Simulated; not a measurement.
# SOsNa2Cs2, a composed functional: a self-consistent calculation at fixed positions

Program: an electronic-structure code (development build), plane waves with its own PAW datasets. The cell is a crystal's, with a point defect. It was generated, and needn't be a real material.

## Input

Lengths are in Å, energies in eV and positions fractional. Keys for the starting density, mixing and convergence are left out.

```yaml
crystal:
  lattice:
    - [4.691966, -0.008531, -0.026507]
    - [-0.008531, 4.697002, -0.012368]
    - [-0.043194, -0.020154, 7.710425]
  atoms:
    - { symbol: S, position: [0.207458, 0.265357, 0.223478] }
    - { symbol: Os, position: [0.726115, 0.751389, 0.781967] }
    - { symbol: Na, position: [0.764155, 0.312921, 0.991019] }
    - { symbol: Na, position: [0.224543, 0.713663, 0.996227] }
    - { symbol: Cs, position: [0.269151, 0.292078, 0.661464] }
    - { symbol: Cs, position: [0.806662, 0.743149, 0.354951] }
kpoints:
  mp_grid: { grid: [4, 4, 3], shift: [0.5, 0.5, 0.0] }
magnetization:
  spin_polarized: false
scf:
  occupations: { method: fermi_dirac, width: 0.0529 }
  lower_state_search: "off"
hamiltonian:
  pseudopotentials: { kind: paw }
  xc: { exchange: { slater: 0.15, rpbe: 0.85 }, correlation: lyp }
total_charge: -1
basis:
  ecutwfc: 420
```

## Result

- Free energy: -26466.9562 eV per cell, -4411.1594 eV per atom (its zero depends on the PAW datasets)
- Energy extrapolated to zero smearing: -26466.9094 eV per cell
- Valence electrons: 59
- k-points at the start of the run: 24
- Spin: not polarised

Electrons near each atom are the smooth valence density's integral over a sphere (radii in Å: S 1.32, Os 1.40, Na 1.40, Cs 1.40). The spheres may overlap, only waves up to 11 Å⁻¹ are summed, and the values aren't ionic charges.

| Atom | Electrons |
|---|---|
| S 1 | 5.38 |
| Os 2 | 14.78 |
| Na 3 | 8.51 |
| Na 4 | 8.47 |
| Cs 5 | 6.79 |
| Cs 6 | 6.78 |

Long-wave Fourier components of the smooth valence density, as its integral over the cell times exp(-iG·r), in electrons:

| h k l | d, Å | Re | Im |
|---|---|---|---|
| 0 0 1 | 7.710 | 12.3 | 10.3 |
| 0 1 0 | 4.697 | -6.72 | 8.87 |
| 1 0 0 | 4.692 | 2.48 | 8.06 |
| 1 0 -1 | 4.028 | 8.97 | 6.03 |
| 0 1 -1 | 4.021 | 3.94 | 2.27 |
| 0 1 1 | 4.002 | -11.5 | 1.06 |
| 1 0 1 | 3.988 | -7.06 | -2.89 |
| 0 0 2 | 3.855 | -2.77 | 4.71 |
| 1 -1 0 | 3.325 | 6.47 | 0.26 |
| 1 1 0 | 3.313 | -7.45 | -0.19 |
| 1 -1 -1 | 3.058 | -12.5 | -6.82 |
| 1 1 -1 | 3.057 | 12.4 | 3.77 |
| 1 -1 1 | 3.049 | -15.8 | 5.60 |
| 1 1 1 | 3.031 | 13.9 | -7.95 |

This state isn't known to be the ground state.
